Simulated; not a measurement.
# Sm2Na2H6, r2SCAN +U: a self-consistent calculation at fixed positions

Program: an electronic-structure code (development build), plane waves with its own PAW datasets. The cell is a known structure type with other elements put in, at an estimated volume. It was generated, and needn't be a real material.

## Input

Lengths are in Å, energies in eV and positions fractional. Keys for the starting density, mixing and convergence are left out.

```yaml
crystal:
  lattice:
    - [3.84205806, 3.84205806, 0.0]
    - [3.84205806, -3.84205806, 0.0]
    - [0.0, 0.0, 3.84205806]
  atoms:
    - { symbol: Sm, position: [0.0, 0.0, 0.0], spin: 5.0 }
    - { symbol: Sm, position: [0.5, 0.5, 0.0], spin: -5.0 }
    - { symbol: Na, position: [0.0, 0.5, 0.5], spin: 0.0 }
    - { symbol: Na, position: [0.5, 0.0, 0.5], spin: 0.0 }
    - { symbol: H, position: [0.25, 0.25, 0.0], spin: 0.0 }
    - { symbol: H, position: [0.75, 0.75, 0.0], spin: 0.0 }
    - { symbol: H, position: [0.25, 0.75, 0.0], spin: 0.0 }
    - { symbol: H, position: [0.75, 0.25, 0.0], spin: 0.0 }
    - { symbol: H, position: [0.0, 0.0, 0.5], spin: 0.0 }
    - { symbol: H, position: [0.5, 0.5, 0.5], spin: 0.0 }
kpoints:
  mp_grid: { grid: [4, 4, 5], shift: [0.0, 0.0, 0.0] }
magnetization:
  spin_polarized: true
scf:
  occupations: { method: fermi_dirac }
hamiltonian:
  pseudopotentials: { kind: paw }
  xc: r2scan
  hubbard:
    projectors: all-electron-ortho-atomic
    sites: [{ species: Sm, l: f, u_eff: 6.28 }]
basis:
  ecutwfc: 500
```

## Result

- Free energy: -19586.1737 eV per cell, -1958.6174 eV per atom (its zero depends on the PAW datasets)
- Energy extrapolated to zero smearing: -19586.1383 eV per cell
- Valence electrons: 56
- k-points at the start of the run: 42 (the crystal's symmetry wasn't imposed)
- Spin: collinear
- Total spin moment of the cell: about 0.0 μB

Electrons near each atom are the smooth valence density's integral over a sphere (radii in Å: Sm 1.40, Na 1.40, H 0.66). The spheres may overlap, only waves up to 11 Å⁻¹ are summed, and the values aren't ionic charges. The spin moments are the program's own, from other spheres that don't overlap.

| Atom | Electrons | Spin moment, μB |
|---|---|---|
| Sm 1 | 14.04 | 4.70 |
| Sm 2 | 14.04 | -4.70 |
| Na 3 | 8.33 | 0.00 |
| Na 4 | 8.33 | 0.00 |
| H 5 | 0.77 | 0.00 |
| H 6 | 0.77 | 0.00 |
| H 7 | 0.77 | 0.00 |
| H 8 | 0.77 | 0.00 |
| H 9 | 0.78 | -0.01 |
| H 10 | 0.78 | 0.01 |

Long-wave Fourier components of the smooth valence density, as its integral over the cell times exp(-iG·r), in electrons:

| h k l | d, Å | Re | Im |
|---|---|---|---|
| 0 0 1 | 3.842 | 8.48 | 0.00 |
| 1 1 0 | 3.842 | 8.48 | 0.00 |
| 1 -1 0 | 3.842 | 8.48 | 0.00 |
| 0 2 0 | 2.717 | 26.7 | 0.00 |
| 1 1 1 | 2.717 | 26.7 | 0.00 |
| 1 1 -1 | 2.717 | 26.7 | 0.00 |
| 1 -1 1 | 2.717 | 26.7 | 0.00 |
| 1 -1 -1 | 2.717 | 26.7 | 0.00 |
| 2 0 0 | 2.717 | 26.7 | 0.00 |
| 0 2 1 | 2.218 | -3.14 | 0.00 |
| 0 2 -1 | 2.218 | -3.14 | 0.00 |
| 2 0 1 | 2.218 | -3.14 | 0.00 |
| 2 0 -1 | 2.218 | -3.14 | 0.00 |
| 0 0 2 | 1.921 | 22.9 | 0.00 |

This state isn't known to be the ground state. An open f shell has many self-consistent states, and a run often ends in a higher one.
